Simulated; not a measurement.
# ZrBi3, r2SCAN: a self-consistent calculation at fixed positions

Program: an electronic-structure code (development build), plane waves with its own PAW datasets. The cell is a known structure type with other elements put in, then strained and with its atoms displaced. It was generated, and needn't be a real material.

## Input

Lengths are in Å, energies in eV and positions fractional. Keys for the starting density, mixing and convergence are left out.

```yaml
crystal:
  lattice:
    - [0.00263, 4.550282, 0.068427]
    - [4.552851, 0.00263, -0.001692]
    - [2.279709, 2.196833, -5.266579]
  atoms:
    - { symbol: Zr, position: [0.004118, 0.014417, 0.997423] }
    - { symbol: Bi, position: [0.483961, 0.497089, 0.008071] }
    - { symbol: Bi, position: [0.758293, 0.249776, 0.495709] }
    - { symbol: Bi, position: [0.245571, 0.755251, 0.494497] }
kpoints:
  mp_grid: { grid: [4, 4, 4], shift: [0.5, 0.5, 0.5] }
magnetization:
  spin_polarized: false
scf:
  occupations: { method: cold, width: 0.0713 }
  lower_state_search: "off"
hamiltonian:
  pseudopotentials: { kind: paw }
  xc: r2scan
basis:
  ecutwfc: 500
```

## Result

- Free energy: -41427.7248 eV per cell, -10356.9312 eV per atom (its zero depends on the PAW datasets)
- Energy extrapolated to zero smearing: -41427.7239 eV per cell
- Valence electrons: 57
- k-points at the start of the run: 32
- Spin: not polarised

Electrons near each atom are the smooth valence density's integral over a sphere (radii in Å: Zr 1.40, Bi 1.40). The spheres may overlap, only waves up to 11 Å⁻¹ are summed, and the values aren't ionic charges.

| Atom | Electrons |
|---|---|
| Zr 1 | 9.79 |
| Bi 2 | 12.93 |
| Bi 3 | 12.87 |
| Bi 4 | 12.87 |

Long-wave Fourier components of the smooth valence density, as its integral over the cell times exp(-iG·r), in electrons:

| h k l | d, Å | Re | Im |
|---|---|---|---|
| 0 0 1 | 5.298 | -2.70 | -1.18 |
| 1 0 0 | 4.226 | -1.66 | -1.30 |
| 0 1 1 | 4.184 | -2.86 | -0.28 |
| 0 1 0 | 4.182 | -2.23 | -0.93 |
| 1 0 1 | 4.135 | -3.45 | -0.63 |
| 1 1 1 | 3.220 | -2.29 | -0.12 |
| 1 -1 0 | 3.216 | -2.23 | 1.05 |
| 1 0 -1 | 2.831 | -2.48 | -1.34 |
| 0 1 2 | 2.792 | -1.86 | 0.29 |
| 0 1 -1 | 2.790 | -2.34 | -1.06 |
| 1 1 0 | 2.777 | 26.9 | -0.18 |
| 1 -1 -1 | 2.776 | 26.9 | 0.83 |
| 1 0 2 | 2.750 | -1.34 | 0.05 |
| 1 1 2 | 2.727 | 26.3 | 0.14 |

This state isn't known to be the ground state.
